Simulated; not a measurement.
# Os2Sb4, PBEsol with spin-orbit coupling: a self-consistent calculation at fixed positions

Program: an electronic-structure code (development build), plane waves with its own PAW datasets. The cell matches entry 9009918 of the Crystallography Open Database, at 0.969 times its volume per atom.

## Input

Lengths are in Å, energies in eV and positions fractional. Keys for the starting density, mixing and convergence are left out.

```yaml
crystal:
  lattice:
    - [5.87812013, 0.0, 0.0]
    - [0.0, 6.61640988, 0.0]
    - [0.0, 0.0, 3.17686218]
  atoms:
    - { symbol: Os, position: [0.0, 0.0, 0.0], spin: 2, spin_axis: [0.0, 0.0, 1.0] }
    - { symbol: Os, position: [0.5, 0.5, 0.5], spin: 2, spin_axis: [0.0, 0.0, 1.0] }
    - { symbol: Sb, position: [0.1848, 0.3596, 0.0] }
    - { symbol: Sb, position: [0.8152, 0.6404, 0.0] }
    - { symbol: Sb, position: [0.6848, 0.1404, 0.5] }
    - { symbol: Sb, position: [0.3152, 0.8596, 0.5] }
kpoints:
  mp_grid: { grid: [3, 3, 6], shift: [0.5, 0.5, 0.0] }
magnetization:
  noncollinear: true
  spin_orbit: true
scf:
  occupations: { method: fermi_dirac }
hamiltonian:
  pseudopotentials: { kind: paw_fr }
  xc: pbesol
basis:
  ecutwfc: 420
```

## Result

- Free energy: -48201.2632 eV per cell, -8033.5439 eV per atom (its zero depends on the PAW datasets)
- Energy extrapolated to zero smearing: -48201.2575 eV per cell
- Valence electrons: 92
- k-points at the start of the run: 16
- Spin: spinor wavefunctions, with every site's spin moment under 0.01 μB

Electrons near each atom are the smooth valence density's integral over a sphere (radii in Å: Os 1.40, Sb 1.40). The spheres may overlap, only waves up to 11 Å⁻¹ are summed, and the values aren't ionic charges.

| Atom | Electrons |
|---|---|
| Os 1 | 15.10 |
| Os 2 | 15.10 |
| Sb 3 | 13.35 |
| Sb 4 | 13.35 |
| Sb 5 | 13.35 |
| Sb 6 | 13.35 |

Long-wave Fourier components of the smooth valence density, as its integral over the cell times exp(-iG·r), in electrons:

| h k l | d, Å | Re | Im |
|---|---|---|---|
| 1 1 0 | 4.394 | 12.8 | 0.00 |
| 1 -1 0 | 4.394 | 12.8 | 0.00 |
| 0 2 0 | 3.308 | 12.6 | 0.00 |
| 2 0 0 | 2.939 | -6.00 | 0.00 |
| 1 2 0 | 2.883 | 30.7 | 0.00 |
| 1 -2 0 | 2.883 | -30.7 | 0.00 |
| 0 1 1 | 2.864 | -4.31 | 0.00 |
| 0 1 -1 | 2.864 | -4.31 | 0.00 |
| 1 0 1 | 2.795 | 30.4 | 0.00 |
| 1 0 -1 | 2.795 | 30.4 | 0.00 |
| 2 1 0 | 2.686 | -18.2 | 0.00 |
| 2 -1 0 | 2.686 | 18.2 | 0.00 |
| 1 1 1 | 2.575 | -21.9 | 0.00 |
| 1 1 -1 | 2.575 | -21.9 | 0.00 |

This state isn't known to be the ground state.
